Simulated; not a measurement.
# Cd8P12I4H, PBE: a self-consistent calculation at fixed positions

Program: an electronic-structure code (development build), plane waves with its own PAW datasets. The cell is a crystal's, with a point defect. It was generated, and needn't be a real material.

## Input

Lengths are in Å, energies in eV and positions fractional. Keys for the starting density, mixing and convergence are left out.

```yaml
crystal:
  lattice:
    - [2.963189, 4.803978, 7.592135]
    - [4.214775, -4.767879, 0.008781]
    - [5.514897, 4.774644, -7.529219]
  atoms:
    - { symbol: Cd, position: [0.07053, 0.879084, 0.067487] }
    - { symbol: Cd, position: [0.566329, 0.845718, 0.57845] }
    - { symbol: Cd, position: [0.180257, 0.140399, 0.689284] }
    - { symbol: Cd, position: [0.659347, 0.134116, 0.168159] }
    - { symbol: Cd, position: [0.353824, 0.352076, 0.282191] }
    - { symbol: Cd, position: [0.855494, 0.362107, 0.790479] }
    - { symbol: Cd, position: [0.46119, 0.630621, 0.89743] }
    - { symbol: Cd, position: [0.949962, 0.637058, 0.393674] }
    - { symbol: P, position: [0.254517, 0.087983, 0.938174] }
    - { symbol: P, position: [0.747709, 0.11399, 0.418751] }
    - { symbol: P, position: [0.454658, 0.185304, 0.637524] }
    - { symbol: P, position: [0.964088, 0.183123, 0.131796] }
    - { symbol: P, position: [0.017364, 0.434234, 0.993727] }
    - { symbol: P, position: [0.540327, 0.470473, 0.501183] }
    - { symbol: P, position: [0.496138, 0.040839, 0.974598] }
    - { symbol: P, position: [0.994454, 0.047795, 0.44869] }
    - { symbol: P, position: [0.071222, 0.329646, 0.337399] }
    - { symbol: P, position: [0.59787, 0.361733, 0.821881] }
    - { symbol: P, position: [0.302715, 0.449044, 0.041129] }
    - { symbol: P, position: [0.797121, 0.433547, 0.538125] }
    - { symbol: I, position: [0.344133, 0.854535, 0.272606] }
    - { symbol: I, position: [0.841324, 0.878339, 0.779215] }
    - { symbol: I, position: [0.212562, 0.610109, 0.652484] }
    - { symbol: I, position: [0.713837, 0.61317, 0.146254] }
    - { symbol: H, position: [0.678877, 0.019094, 0.887896] }
kpoints:
  mp_grid: { grid: [2, 3, 2], shift: [0.5, 0.0, 0.5] }
magnetization:
  spin_polarized: false
scf:
  occupations: { method: fermi_dirac }
  lower_state_search: "off"
hamiltonian:
  pseudopotentials: { kind: paw }
  xc: pbe
basis:
  ecutwfc: 420
```

## Result

- Free energy: -105171.5736 eV per cell, -4206.8629 eV per atom (its zero depends on the PAW datasets)
- Energy extrapolated to zero smearing: -105171.5007 eV per cell
- Valence electrons: 289
- k-points at the start of the run: 6
- Spin: not polarised

Electrons near each atom are the smooth valence density's integral over a sphere (radii in Å: Cd 1.40, P 1.39, I 1.40, H 0.66). The spheres may overlap, only waves up to 11 Å⁻¹ are summed, and the values aren't ionic charges.

| Atom | Electrons |
|---|---|
| Cd 1 | 18.71 |
| Cd 2 | 18.68 |
| Cd 3 | 18.65 |
| Cd 4 | 18.79 |
| Cd 5 | 18.66 |
| Cd 6 | 18.83 |
| Cd 7 | 18.79 |
| Cd 8 | 18.77 |
| P 9 | 4.44 |
| P 10 | 4.40 |
| P 11 | 4.40 |
| P 12 | 4.60 |
| P 13 | 4.50 |
| P 14 | 4.40 |
| P 15 | 4.47 |
| P 16 | 4.48 |
| P 17 | 4.56 |
| P 18 | 4.40 |
| P 19 | 4.34 |
| P 20 | 4.47 |
| I 21 | 15.08 |
| I 22 | 15.07 |
| I 23 | 15.09 |
| I 24 | 15.09 |
| H 25 | 0.51 |

Long-wave Fourier components of the smooth valence density, as the integral over the cell of the density times exp(-iG·r), in electrons:

| h k l | d, Å | Re | Im |
|---|---|---|---|
| 0 0 1 | 10.308 | 6.17 | 1.77 |
| 1 0 0 | 9.164 | -2.91 | 1.65 |
| 1 0 -1 | 7.567 | -0.96 | -2.40 |
| 1 0 1 | 6.303 | -4.87 | 17.6 |
| 0 1 0 | 6.267 | -3.99 | 14.0 |
| 1 -1 0 | 5.650 | 3.44 | 0.98 |
| 0 1 -1 | 5.417 | 4.96 | -2.04 |
| 0 1 1 | 5.295 | 4.68 | -3.84 |
| 0 0 2 | 5.154 | -38.0 | -17.9 |
| 1 -1 -1 | 5.152 | 40.5 | -17.5 |
| 1 0 -2 | 4.888 | 3.47 | -2.69 |
| 1 1 0 | 4.799 | -0.09 | -4.63 |
| 1 -1 1 | 4.779 | -17.3 | 0.93 |
| 2 0 0 | 4.582 | -1.94 | 8.19 |

This state isn't known to be the ground state.
